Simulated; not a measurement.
# Pt2P4, PBE: a self-consistent calculation at fixed positions

Program: an electronic-structure code (development build), plane waves with its own PAW datasets. The cell is a known structure type with other elements put in, at an estimated volume. It was generated, and needn't be a real material.

## Input

Lengths are in Å, energies in eV and positions fractional. Keys for the starting density, mixing and convergence are left out.

```yaml
crystal:
  lattice:
    - [5.161864, 0.0, 0.0]
    - [0.0, 5.963307, 0.0]
    - [0.0, 0.0, 2.948404]
  atoms:
    - { symbol: Pt, position: [0.0, 0.0, 0.0] }
    - { symbol: Pt, position: [0.5, 0.5, 0.5] }
    - { symbol: P, position: [0.1614, 0.3725, 0.0] }
    - { symbol: P, position: [0.8386, 0.6275, 0.0] }
    - { symbol: P, position: [0.6614, 0.1275, 0.5] }
    - { symbol: P, position: [0.3386, 0.8725, 0.5] }
kpoints:
  mp_grid: { grid: [4, 3, 6], shift: [0.5, 0.0, 0.5] }
magnetization:
  spin_polarized: false
scf:
  occupations: { method: fermi_dirac }
  lower_state_search: "off"
hamiltonian:
  pseudopotentials: { kind: paw }
  xc: pbe
basis:
  ecutwfc: 420
```

## Result

- Free energy: -28070.1764 eV per cell, -4678.3627 eV per atom (its zero depends on the PAW datasets)
- Energy extrapolated to zero smearing: -28070.1333 eV per cell
- Valence electrons: 56
- k-points at the start of the run: 12
- Spin: not polarised

Electrons near each atom are the smooth valence density's integral over a sphere (radii in Å: Pt 1.40, P 1.39). The spheres may overlap, only waves up to 11 Å⁻¹ are summed, and the values aren't ionic charges.

| Atom | Electrons |
|---|---|
| Pt 1 | 17.44 |
| Pt 2 | 17.44 |
| P 3 | 4.90 |
| P 4 | 4.90 |
| P 5 | 4.90 |
| P 6 | 4.90 |

Long-wave Fourier components of the smooth valence density, as the integral over the cell of the density times exp(-iG·r), in electrons:

| h k l | d, Å | Re | Im |
|---|---|---|---|
| 1 1 0 | 3.903 | 22.4 | 0.00 |
| 1 -1 0 | 3.903 | 22.4 | 0.00 |
| 0 2 0 | 2.982 | 21.4 | 0.00 |
| 0 1 1 | 2.643 | 15.5 | 0.00 |
| 0 1 -1 | 2.643 | 15.5 | 0.00 |
| 1 2 0 | 2.582 | 3.96 | 0.00 |
| 1 -2 0 | 2.582 | -3.96 | 0.00 |
| 2 0 0 | 2.581 | 16.4 | 0.00 |
| 1 0 1 | 2.560 | 20.7 | 0.00 |
| 1 0 -1 | 2.560 | 20.7 | 0.00 |
| 2 1 0 | 2.369 | -2.28 | 0.00 |
| 2 -1 0 | 2.369 | 2.28 | 0.00 |
| 1 1 1 | 2.353 | -2.02 | 0.00 |
| 1 1 -1 | 2.353 | -2.02 | 0.00 |

This state isn't known to be the ground state.
